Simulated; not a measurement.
# S8Na4As4, a composed functional: a self-consistent calculation at fixed positions

Program: an electronic-structure code (development build), plane waves with its own PAW datasets. The cell is a known structure type with other elements put in, at an estimated volume, with no exact symmetry. It was generated, and needn't be a real material.

## Input

Lengths are in Å, energies in eV and positions fractional. Keys for the starting density, mixing and convergence are left out.

```yaml
crystal:
  lattice:
    - [4.34394591, -0.16851432, 4.32863629]
    - [-0.02889306, 11.17619024, -0.43072403]
    - [-3.69801816, -0.14836762, 4.12395786]
  atoms:
    - { symbol: S, position: [0.591153, 0.131692, 0.240833] }
    - { symbol: S, position: [0.404491, 0.621016, 0.269014] }
    - { symbol: S, position: [0.408955, 0.876018, 0.772364] }
    - { symbol: S, position: [0.601456, 0.382762, 0.728611] }
    - { symbol: Na, position: [0.514061, 0.120917, 0.732121] }
    - { symbol: Na, position: [0.493086, 0.622509, 0.776545] }
    - { symbol: Na, position: [0.48841, 0.870857, 0.277678] }
    - { symbol: Na, position: [0.504756, 0.37781, 0.225651] }
    - { symbol: S, position: [0.027475, 0.157394, 0.618383] }
    - { symbol: S, position: [0.985862, 0.662104, 0.867537] }
    - { symbol: S, position: [0.976078, 0.84089, 0.349483] }
    - { symbol: S, position: [0.019064, 0.340814, 0.14082] }
    - { symbol: As, position: [0.960114, 0.144991, 0.219946] }
    - { symbol: As, position: [0.046432, 0.637655, 0.281867] }
    - { symbol: As, position: [0.03943, 0.859106, 0.784427] }
    - { symbol: As, position: [0.972071, 0.362797, 0.727235] }
kpoints:
  mp_grid: { grid: [3, 2, 3], shift: [0.5, 0.5, 0.0] }
magnetization:
  spin_polarized: false
scf:
  occupations: { method: cold, width: 0.081 }
  lower_state_search: "off"
hamiltonian:
  pseudopotentials: { kind: paw }
  xc: { exchange: r2scan, correlation: pbe }
basis:
  ecutwfc: 500
```

## Result

- Free energy: -32668.5851 eV per cell, -2041.7866 eV per atom (its zero depends on the PAW datasets)
- Energy extrapolated to zero smearing: -32668.5851 eV per cell
- Valence electrons: 144
- k-points at the start of the run: 9
- Spin: not polarised

Electrons near each atom are the smooth valence density's integral over a sphere (radii in Å: S 1.32, Na 1.40, As 1.40). The spheres may overlap, only waves up to 11 Å⁻¹ are summed, and the values aren't ionic charges.

| Atom | Electrons |
|---|---|
| S 1 | 5.37 |
| S 2 | 5.40 |
| S 3 | 5.37 |
| S 4 | 5.34 |
| Na 5 | 8.25 |
| Na 6 | 8.25 |
| Na 7 | 8.25 |
| Na 8 | 8.25 |
| S 9 | 5.36 |
| S 10 | 5.38 |
| S 11 | 5.30 |
| S 12 | 5.40 |
| As 13 | 14.14 |
| As 14 | 14.01 |
| As 15 | 13.98 |
| As 16 | 13.92 |

Long-wave Fourier components of the smooth valence density, as the integral over the cell of the density times exp(-iG·r), in electrons:

| h k l | d, Å | Re | Im |
|---|---|---|---|
| 0 1 0 | 11.152 | -1.25 | 0.12 |
| 1 0 0 | 6.117 | 21.8 | -1.53 |
| 0 2 0 | 5.576 | -16.8 | 0.18 |
| 0 0 1 | 5.526 | 0.74 | -0.76 |
| 1 -1 0 | 5.489 | -16.6 | 1.45 |
| 1 1 0 | 5.246 | 15.7 | 0.24 |
| 0 1 -1 | 5.055 | -1.39 | 0.07 |
| 0 1 1 | 4.854 | -2.87 | 0.72 |
| 1 -2 0 | 4.236 | -16.1 | -0.45 |
| 1 0 1 | 4.207 | 0.32 | -0.05 |
| 1 -1 1 | 4.039 | 15.0 | -0.51 |
| 0 2 -1 | 4.029 | 20.1 | -1.03 |
| 1 2 0 | 4.015 | -15.1 | 0.62 |
| 1 0 -1 | 4.002 | 0.88 | 0.36 |

This state isn't known to be the ground state.
